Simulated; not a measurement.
# I2C6N2H4, r2SCAN: a self-consistent calculation at fixed positions

Program: an electronic-structure code (development build), plane waves with its own PAW datasets. The cell is disordered. It was generated, and needn't be a real material.

## Input

Lengths are in Å, energies in eV and positions fractional. Keys for the starting density, mixing and convergence are left out.

```yaml
crystal:
  lattice:
    - [6.132855, -0.135366, 1.242783]
    - [1.592867, 6.285377, -1.229478]
    - [0.506021, 1.020494, 6.322366]
  atoms:
    - { symbol: I, position: [0.767127, 0.640149, 0.696211] }
    - { symbol: I, position: [0.910932, 0.117729, 0.858757] }
    - { symbol: C, position: [0.255743, 0.075075, 0.149366] }
    - { symbol: C, position: [0.286544, 0.652335, 0.627182] }
    - { symbol: "N", position: [0.00662, 0.714298, 0.080182] }
    - { symbol: "N", position: [0.250329, 0.3832, 0.912112] }
    - { symbol: C, position: [0.597738, 0.702923, 0.280183] }
    - { symbol: C, position: [0.54827, 0.288913, 0.556523] }
    - { symbol: H, position: [0.371133, 0.666788, 0.022094] }
    - { symbol: H, position: [0.598852, 0.03221, 0.224069] }
    - { symbol: C, position: [0.473648, 0.367232, 0.18807] }
    - { symbol: C, position: [0.880025, 0.992554, 0.387442] }
    - { symbol: H, position: [0.149303, 0.604223, 0.340137] }
    - { symbol: H, position: [0.205165, 0.942578, 0.471141] }
kpoints:
  mp_grid: { grid: [3, 3, 3], shift: [0.0, 0.5, 0.0] }
magnetization:
  spin_polarized: false
scf:
  occupations: { method: fermi_dirac }
  lower_state_search: "off"
hamiltonian:
  pseudopotentials: { kind: paw }
  xc: r2scan
basis:
  ecutwfc: 500
```

## Result

- Free energy: -17344.0872 eV per cell, -1238.8634 eV per atom (its zero depends on the PAW datasets)
- Energy extrapolated to zero smearing: -17343.9315 eV per cell
- Valence electrons: 72
- k-points at the start of the run: 14
- Spin: not polarised

Electrons near each atom are the smooth valence density's integral over a sphere (radii in Å: I 1.40, C 1.06, N 1.02, H 0.66). The spheres may overlap, only waves up to 11 Å⁻¹ are summed, and the values aren't ionic charges.

| Atom | Electrons |
|---|---|
| I 1 | 14.82 |
| I 2 | 14.83 |
| C 3 | 2.82 |
| C 4 | 2.84 |
| N 5 | 4.09 |
| N 6 | 4.08 |
| C 7 | 2.83 |
| C 8 | 2.83 |
| H 9 | 0.38 |
| H 10 | 0.42 |
| C 11 | 2.85 |
| C 12 | 2.84 |
| H 13 | 0.40 |
| H 14 | 0.42 |

Long-wave Fourier components of the smooth valence density, as its integral over the cell times exp(-iG·r), in electrons:

| h k l | d, Å | Re | Im |
|---|---|---|---|
| 0 1 0 | 6.480 | -1.98 | 3.04 |
| 0 0 1 | 6.174 | 6.42 | 15.7 |
| 1 0 0 | 5.919 | 10.1 | 13.9 |
| 1 0 1 | 5.021 | -4.32 | 5.14 |
| 1 1 0 | 4.852 | 4.90 | 0.97 |
| 0 1 -1 | 4.621 | 5.34 | -4.34 |
| 0 1 1 | 4.332 | 5.43 | -13.2 |
| 1 1 1 | 4.194 | 10.7 | 2.95 |
| 1 -1 0 | 4.008 | 17.4 | 1.19 |
| 1 0 -1 | 3.783 | 21.6 | -14.4 |
| 1 -1 1 | 3.776 | -3.40 | 13.8 |
| 1 1 -1 | 3.522 | -2.75 | 1.83 |
| 0 2 0 | 3.240 | -4.11 | -21.7 |
| 1 0 2 | 3.112 | -0.27 | -1.18 |

This state isn't known to be the ground state.
